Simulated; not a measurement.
# AuLi2Sb, PBE: a self-consistent calculation at fixed positions

Program: an electronic-structure code (development build), plane waves with its own PAW datasets. The cell is disordered. It was generated, and needn't be a real material.

## Input

Lengths are in Å, energies in eV and positions fractional. Keys for the starting density, mixing and convergence are left out.

```yaml
crystal:
  lattice:
    - [4.577115, 0.205138, -0.501106]
    - [-0.322785, 4.561422, -0.293652]
    - [1.154424, -0.42772, 3.376052]
  atoms:
    - { symbol: Au, position: [0.513579, 0.469219, 0.723837] }
    - { symbol: Li, position: [0.814342, 0.927876, 0.50565] }
    - { symbol: Sb, position: [0.953911, 0.34532, 0.072241] }
    - { symbol: Li, position: [0.367656, 0.995938, 0.192901] }
kpoints:
  mp_grid: { grid: [4, 4, 5], shift: [0.0, 0.0, 0.5] }
magnetization:
  spin_polarized: false
scf:
  occupations: { method: fermi_dirac }
  lower_state_search: "off"
hamiltonian:
  pseudopotentials: { kind: paw }
  xc: pbe
basis:
  ecutwfc: 420
```

## Result

- Free energy: -20044.1602 eV per cell, -5011.0401 eV per atom (its zero depends on the PAW datasets)
- Energy extrapolated to zero smearing: -20044.1449 eV per cell
- Valence electrons: 40
- k-points at the start of the run: 42
- Spin: not polarised

Electrons near each atom are the smooth valence density's integral over a sphere (radii in Å: Au 1.40, Li 1.40, Sb 1.40). The spheres may overlap, only waves up to 11 Å⁻¹ are summed, and the values aren't ionic charges.

| Atom | Electrons |
|---|---|
| Au 1 | 17.94 |
| Li 2 | 2.91 |
| Sb 3 | 13.21 |
| Li 4 | 2.77 |

Long-wave Fourier components of the smooth valence density, as the integral over the cell of the density times exp(-iG·r), in electrons:

| h k l | d, Å | Re | Im |
|---|---|---|---|
| 1 0 0 | 4.503 | -4.70 | 5.00 |
| 0 1 0 | 4.487 | -17.0 | -11.3 |
| 0 0 1 | 3.440 | 5.47 | 6.76 |
| 1 1 0 | 3.219 | 8.15 | -7.09 |
| 1 -1 0 | 3.140 | 4.72 | 2.34 |
| 1 0 1 | 3.065 | 7.35 | -14.4 |
| 0 1 -1 | 3.043 | -2.60 | 3.81 |
| 1 -1 1 | 2.748 | -5.18 | 17.7 |
| 0 1 1 | 2.497 | -3.97 | -14.9 |
| 1 0 -1 | 2.490 | 8.08 | 11.4 |
| 1 1 1 | 2.358 | -8.75 | 2.53 |
| 1 1 -1 | 2.342 | 1.44 | -18.8 |
| 2 0 0 | 2.252 | 12.6 | 4.95 |
| 0 2 0 | 2.244 | 7.85 | 10.5 |

This state isn't known to be the ground state.
